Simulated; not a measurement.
# Zr2Co6B4, PBE: a self-consistent calculation at fixed positions

Program: an electronic-structure code (development build), plane waves with its own PAW datasets. The cell is disordered. It was generated, and needn't be a real material.

## Input

Lengths are in Å, energies in eV and positions fractional. Keys for the starting density, mixing and convergence are left out.

```yaml
crystal:
  lattice:
    - [5.286676, 0.694397, 0.545438]
    - [0.516824, 4.751143, 0.466802]
    - [0.414661, -0.517282, 5.180796]
  atoms:
    - { symbol: Zr, position: [0.339821, 0.940964, 0.533577] }
    - { symbol: Zr, position: [0.405642, 0.493119, 0.168976] }
    - { symbol: Co, position: [0.732237, 0.004742, 0.208103] }
    - { symbol: Co, position: [0.300736, 0.027687, 0.062421] }
    - { symbol: Co, position: [0.202218, 0.410722, 0.783737] }
    - { symbol: Co, position: [0.869529, 0.532111, 0.107346] }
    - { symbol: Co, position: [0.691349, 0.856896, 0.815328] }
    - { symbol: Co, position: [0.982051, 0.627761, 0.482386] }
    - { symbol: B, position: [0.528727, 0.542986, 0.736291] }
    - { symbol: B, position: [0.904862, 0.054553, 0.509559] }
    - { symbol: B, position: [0.986639, 0.068527, 0.894515] }
    - { symbol: B, position: [0.725897, 0.395642, 0.447594] }
kpoints:
  mp_grid: { grid: [4, 4, 4], shift: [0.5, 0.0, 0.5] }
magnetization:
  spin_polarized: false
scf:
  occupations: { method: fermi_dirac }
  lower_state_search: "off"
hamiltonian:
  pseudopotentials: { kind: paw }
  xc: pbe
basis:
  ecutwfc: 420
```

## Result

- Free energy: -39744.1896 eV per cell, -3312.0158 eV per atom (its zero depends on the PAW datasets)
- Energy extrapolated to zero smearing: -39743.9911 eV per cell
- Valence electrons: 138
- k-points at the start of the run: 32
- Spin: not polarised

Electrons near each atom are the smooth valence density's integral over a sphere (radii in Å: Zr 1.40, Co 1.39, B 1.15). The spheres may overlap, only waves up to 11 Å⁻¹ are summed, and the values aren't ionic charges.

| Atom | Electrons |
|---|---|
| Zr 1 | 10.59 |
| Zr 2 | 10.62 |
| Co 3 | 17.48 |
| Co 4 | 17.28 |
| Co 5 | 17.36 |
| Co 6 | 17.37 |
| Co 7 | 17.54 |
| Co 8 | 17.51 |
| B 9 | 3.16 |
| B 10 | 3.13 |
| B 11 | 2.89 |
| B 12 | 3.30 |

Long-wave Fourier components of the smooth valence density, as its integral over the cell times exp(-iG·r), in electrons:

| h k l | d, Å | Re | Im |
|---|---|---|---|
| 0 0 1 | 5.147 | 16.7 | -5.86 |
| 1 0 0 | 5.122 | 7.03 | 4.42 |
| 0 1 0 | 4.654 | 0.88 | 14.8 |
| 1 0 1 | 3.985 | 3.03 | 0.92 |
| 1 1 0 | 3.965 | -43.0 | 10.5 |
| 0 1 -1 | 3.514 | 9.37 | -3.82 |
| 0 1 1 | 3.393 | 4.81 | -13.7 |
| 1 0 -1 | 3.357 | -23.7 | 2.55 |
| 1 1 1 | 3.308 | -11.4 | -22.6 |
| 1 -1 0 | 3.086 | -5.20 | 2.53 |
| 1 1 -1 | 2.997 | -6.59 | 2.50 |
| 1 -1 1 | 2.807 | -8.74 | 18.3 |
| 0 0 2 | 2.574 | -3.47 | -14.3 |
| 2 0 0 | 2.561 | -27.0 | 13.4 |

This state isn't known to be the ground state.
